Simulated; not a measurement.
# B2Tm, a composed functional: a self-consistent calculation at fixed positions

Program: an electronic-structure code (development build), plane waves with its own PAW datasets. The cell is disordered. It was generated, and needn't be a real material.

## Input

Lengths are in Å, energies in eV and positions fractional. Keys for the starting density, mixing and convergence are left out.

```yaml
crystal:
  lattice:
    - [3.316366, 1.092135, 0.074999]
    - [0.336578, 3.698142, -0.663228]
    - [-0.115889, 0.362603, 3.031651]
  atoms:
    - { symbol: B, position: [0.667315, 0.504724, 0.862123] }
    - { symbol: B, position: [0.320947, 0.069044, 0.826339] }
    - { symbol: Tm, position: [0.10768, 0.645669, 0.373774] }
kpoints:
  mp_grid: { grid: [6, 5, 6], shift: [0.5, 0.0, 0.0] }
magnetization:
  spin_polarized: false
scf:
  occupations: { method: fermi_dirac }
  lower_state_search: "off"
hamiltonian:
  pseudopotentials: { kind: paw }
  xc: { exchange: { rpbe: 0.64, pbe: 0.36 }, correlation: pbe }
basis:
  ecutwfc: 420
```

## Result

- Free energy: -13229.9252 eV per cell, -4409.9751 eV per atom (its zero depends on the PAW datasets)
- Energy extrapolated to zero smearing: -13229.7962 eV per cell
- Valence electrons: 29
- k-points at the start of the run: 90
- Spin: not polarised

Electrons near each atom are the smooth valence density's integral over a sphere (radii in Å: B 1.15, Tm 1.40). The spheres may overlap, only waves up to 11 Å⁻¹ are summed, and the values aren't ionic charges.

| Atom | Electrons |
|---|---|
| B 1 | 2.79 |
| B 2 | 2.58 |
| Tm 3 | 21.39 |

Long-wave Fourier components of the smooth valence density, as its integral over the cell times exp(-iG·r), in electrons:

| h k l | d, Å | Re | Im |
|---|---|---|---|
| 0 1 0 | 3.467 | -10.7 | 12.9 |
| 1 0 0 | 3.215 | 11.3 | -10.4 |
| 0 0 1 | 3.046 | -9.65 | -9.06 |
| 1 1 0 | 3.015 | -0.07 | 13.7 |
| 0 1 -1 | 2.380 | -2.36 | -13.4 |
| 1 0 1 | 2.269 | -13.1 | -1.93 |
| 0 1 1 | 2.207 | 12.5 | -1.66 |
| 1 1 -1 | 2.164 | -9.77 | -8.81 |
| 1 0 -1 | 2.158 | -1.67 | 12.8 |
| 1 1 1 | 2.123 | 9.18 | -9.37 |
| 1 -1 0 | 2.001 | -11.0 | -3.53 |
| 1 2 0 | 1.858 | -8.92 | -6.13 |
| 2 1 0 | 1.740 | 6.35 | 7.89 |
| 0 2 0 | 1.734 | -2.27 | -9.70 |

This state isn't known to be the ground state.
